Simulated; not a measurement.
# Cu2O6C2H4, PBE: a self-consistent calculation at fixed positions

Program: an electronic-structure code (development build), plane waves with its own PAW datasets. The cell is strained, with displaced atoms. It was generated, and needn't be a real material.

## Input

Lengths are in Å, energies in eV and positions fractional. Keys for the starting density, mixing and convergence are left out.

```yaml
crystal:
  lattice:
    - [3.176476, 0.043552, -0.05057]
    - [0.079401, 5.723217, -0.054241]
    - [-1.555685, -0.084602, 6.884831]
  atoms:
    - { symbol: Cu, position: [0.510613, 0.50319, 0.504161] }
    - { symbol: Cu, position: [0.495808, 0.004738, 0.504566] }
    - { symbol: O, position: [0.105288, 0.753841, 0.440604] }
    - { symbol: O, position: [0.887818, 0.254466, 0.550133] }
    - { symbol: O, position: [0.46822, 0.433442, 0.227785] }
    - { symbol: O, position: [0.595289, 0.938801, 0.77919] }
    - { symbol: O, position: [0.564714, 0.562863, 0.776658] }
    - { symbol: O, position: [0.423847, 0.04847, 0.226298] }
    - { symbol: C, position: [0.404415, 0.254593, 0.141667] }
    - { symbol: C, position: [0.571555, 0.750373, 0.843906] }
    - { symbol: H, position: [0.410554, 0.260666, 0.01211] }
    - { symbol: H, position: [0.610958, 0.752853, 0.997668] }
    - { symbol: H, position: [0.019817, 0.752832, 0.315844] }
    - { symbol: H, position: [0.932711, 0.25655, 0.687801] }
kpoints:
  mp_grid: { grid: [6, 3, 3], shift: [0.5, 0.5, 0.5] }
magnetization:
  spin_polarized: true
scf:
  occupations: { method: fermi_dirac }
hamiltonian:
  pseudopotentials: { kind: paw }
  xc: pbe
basis:
  ecutwfc: 420
```

## Result

- Free energy: -17213.5527 eV per cell, -1229.5395 eV per atom (its zero depends on the PAW datasets)
- Energy extrapolated to zero smearing: -17213.5457 eV per cell
- Valence electrons: 86
- k-points at the start of the run: 27
- Spin: collinear
- Total spin moment of the cell: about 2.0 μB

Electrons near each atom are the smooth valence density's integral over a sphere (radii in Å: Cu 1.40, O 0.95, C 1.06, H 0.66). The spheres may overlap, only waves up to 11 Å⁻¹ are summed, and the values aren't ionic charges. The spin moments are the program's own, from other spheres that don't overlap.

| Atom | Electrons | Spin moment, μB |
|---|---|---|
| Cu 1 | 19.46 | 0.61 |
| Cu 2 | 19.28 | 0.63 |
| O 3 | 6.00 | 0.05 |
| O 4 | 5.93 | 0.07 |
| O 5 | 6.11 | 0.05 |
| O 6 | 6.10 | 0.05 |
| O 7 | 6.16 | 0.05 |
| O 8 | 5.87 | 0.07 |
| C 9 | 5.92 | 0.00 |
| C 10 | 6.41 | 0.00 |
| H 11 | 1.13 | 0.01 |
| H 12 | 0.93 | 0.01 |
| H 13 | 1.40 | 0.00 |
| H 14 | 1.12 | 0.00 |

Long-wave Fourier components of the smooth valence density, as its integral over the cell times exp(-iG·r), in electrons:

| h k l | d, Å | Re | Im |
|---|---|---|---|
| 0 0 1 | 6.858 | -37.5 | 0.70 |
| 0 1 0 | 5.721 | 0.15 | 0.17 |
| 0 1 -1 | 4.433 | 7.56 | 0.46 |
| 0 1 1 | 4.354 | -7.24 | -0.03 |
| 0 0 2 | 3.429 | 19.2 | -0.88 |
| 1 0 -1 | 3.101 | 27.4 | 0.01 |
| 1 0 0 | 3.087 | -42.5 | 2.02 |
| 0 1 -2 | 2.965 | 12.4 | -1.11 |
| 0 1 2 | 2.918 | -12.6 | -0.75 |
| 0 2 0 | 2.860 | 26.0 | 0.00 |
| 1 1 -1 | 2.763 | -16.9 | 1.69 |
| 1 1 0 | 2.743 | 0.98 | -1.56 |
| 1 -1 -1 | 2.692 | 20.0 | 1.27 |
| 1 -1 0 | 2.691 | 0.26 | -1.99 |

This state isn't known to be the ground state.
